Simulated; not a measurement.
# Pd3Sn, PBE with spin-orbit coupling: a self-consistent calculation at fixed positions

Program: an electronic-structure code (development build), plane waves with its own PAW datasets. The cell matches entry 9004160 of the Crystallography Open Database, at 0.971 times its volume per atom.

## Input

Lengths are in Å, energies in eV and positions fractional. Keys for the starting density, mixing and convergence are left out.

```yaml
crystal:
  lattice:
    - [3.92769175, 0.0, 0.0]
    - [0.0, 3.92769175, 0.0]
    - [0.0, 0.0, 3.92769175]
  atoms:
    - { symbol: Pd, position: [0.5, 0.5, 0.0], spin: 1, spin_axis: [0.0, 0.0, 1.0] }
    - { symbol: Pd, position: [0.0, 0.5, 0.5], spin: 1, spin_axis: [0.0, 0.0, 1.0] }
    - { symbol: Pd, position: [0.5, 0.0, 0.5], spin: 1, spin_axis: [0.0, 0.0, 1.0] }
    - { symbol: Sn, position: [0.0, 0.0, 0.0] }
kpoints:
  mp_grid: { grid: [5, 5, 5], shift: [0.5, 0.5, 0.5] }
magnetization:
  noncollinear: true
  spin_orbit: true
scf:
  occupations: { method: fermi_dirac }
hamiltonian:
  pseudopotentials: { kind: paw_fr }
  xc: pbe
basis:
  ecutwfc: 420
```

## Result

- Free energy: -26952.8649 eV per cell, -6738.2162 eV per atom (its zero depends on the PAW datasets)
- Energy extrapolated to zero smearing: -26952.8455 eV per cell
- Valence electrons: 68
- k-points at the start of the run: 18
- Spin: spinor wavefunctions, with every site's spin moment under 0.01 μB

Electrons near each atom are the smooth valence density's integral over a sphere (radii in Å: Pd 1.40, Sn 1.40). The spheres may overlap, only waves up to 11 Å⁻¹ are summed, and the values aren't ionic charges.

| Atom | Electrons |
|---|---|
| Pd 1 | 17.50 |
| Pd 2 | 17.50 |
| Pd 3 | 17.50 |
| Sn 4 | 12.45 |

Long-wave Fourier components of the smooth valence density, as its integral over the cell times exp(-iG·r), in electrons:

| h k l | d, Å | Re | Im |
|---|---|---|---|
| 0 0 1 | 3.928 | -4.00 | 0.00 |
| 0 1 0 | 3.928 | -4.00 | 0.00 |
| 1 0 0 | 3.928 | -4.00 | 0.00 |
| 0 1 1 | 2.777 | -3.33 | 0.00 |
| 0 1 -1 | 2.777 | -3.33 | 0.00 |
| 1 0 1 | 2.777 | -3.33 | 0.00 |
| 1 0 -1 | 2.777 | -3.33 | 0.00 |
| 1 1 0 | 2.777 | -3.33 | 0.00 |
| 1 -1 0 | 2.777 | -3.33 | 0.00 |
| 1 1 1 | 2.268 | 32.4 | 0.00 |
| 1 1 -1 | 2.268 | 32.4 | 0.00 |
| 1 -1 1 | 2.268 | 32.4 | 0.00 |
| 1 -1 -1 | 2.268 | 32.4 | 0.00 |
| 0 0 2 | 1.964 | 26.6 | 0.00 |

This state isn't known to be the ground state.
